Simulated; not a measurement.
# Te2Hf6Fe, PBE: a self-consistent calculation at fixed positions

Program: an electronic-structure code (development build), plane waves with its own PAW datasets. The cell is a known structure type with other elements put in, then strained and with its atoms displaced. It was generated, and needn't be a real material.

## Input

Lengths are in Å, energies in eV and positions fractional. Keys for the starting density, mixing and convergence are left out.

```yaml
crystal:
  lattice:
    - [7.613519, 0.013983, 0.100528]
    - [-3.79465, 7.018003, -0.168717]
    - [0.047028, -0.063985, 3.682552]
  atoms:
    - { symbol: Te, position: [0.334703, 0.666053, 0.46385] }
    - { symbol: Te, position: [0.645847, 0.341571, 0.448355] }
    - { symbol: Hf, position: [0.596283, 0.004384, 0.998719] }
    - { symbol: Hf, position: [0.414734, 0.410934, 0.994517] }
    - { symbol: Hf, position: [0.981199, 0.595602, 0.020803] }
    - { symbol: Hf, position: [0.237047, 0.019485, 0.496487] }
    - { symbol: Hf, position: [0.749334, 0.755893, 0.49009] }
    - { symbol: Hf, position: [0.978284, 0.227375, 0.523556] }
    - { symbol: Fe, position: [0.002486, 0.01756, 0.994114] }
kpoints:
  mp_grid: { grid: [3, 3, 5], shift: [0.0, 0.5, 0.5] }
magnetization:
  spin_polarized: false
scf:
  occupations: { method: fermi_dirac, width: 0.034 }
  lower_state_search: "off"
hamiltonian:
  pseudopotentials: { kind: paw }
  xc: pbe
basis:
  ecutwfc: 420
```

## Result

- Free energy: -112771.0588 eV per cell, -12530.1176 eV per atom (its zero depends on the PAW datasets)
- Energy extrapolated to zero smearing: -112771.0468 eV per cell
- Valence electrons: 204
- k-points at the start of the run: 23
- Spin: not polarised

Electrons near each atom are the smooth valence density's integral over a sphere (radii in Å: Te 1.40, Hf 1.40, Fe 1.40). The spheres may overlap, only waves up to 11 Å⁻¹ are summed, and the values aren't ionic charges.

| Atom | Electrons |
|---|---|
| Te 1 | 14.27 |
| Te 2 | 14.40 |
| Hf 3 | 23.87 |
| Hf 4 | 24.00 |
| Hf 5 | 23.85 |
| Hf 6 | 24.01 |
| Hf 7 | 23.98 |
| Hf 8 | 24.01 |
| Fe 9 | 16.03 |

Long-wave Fourier components of the smooth valence density, as its integral over the cell times exp(-iG·r), in electrons:

| h k l | d, Å | Re | Im |
|---|---|---|---|
| 0 1 0 | 7.022 | 12.0 | -3.82 |
| 1 0 0 | 6.704 | 8.22 | 6.28 |
| 1 -1 0 | 6.680 | 18.0 | -1.35 |
| 1 1 0 | 3.995 | -4.59 | -0.53 |
| 1 -2 0 | 3.980 | -5.66 | 10.1 |
| 2 -1 0 | 3.806 | -11.0 | -4.62 |
| 0 0 1 | 3.680 | -8.12 | -5.99 |
| 0 2 0 | 3.511 | 17.9 | -12.6 |
| 2 0 0 | 3.352 | 19.0 | 3.83 |
| 2 -2 0 | 3.340 | 9.99 | -5.15 |
| 0 1 -1 | 3.307 | -16.4 | -4.82 |
| 1 -1 1 | 3.278 | -18.6 | 1.98 |
| 1 0 1 | 3.235 | -7.80 | 4.51 |
| 1 0 -1 | 3.217 | -10.7 | -1.78 |

This state isn't known to be the ground state.
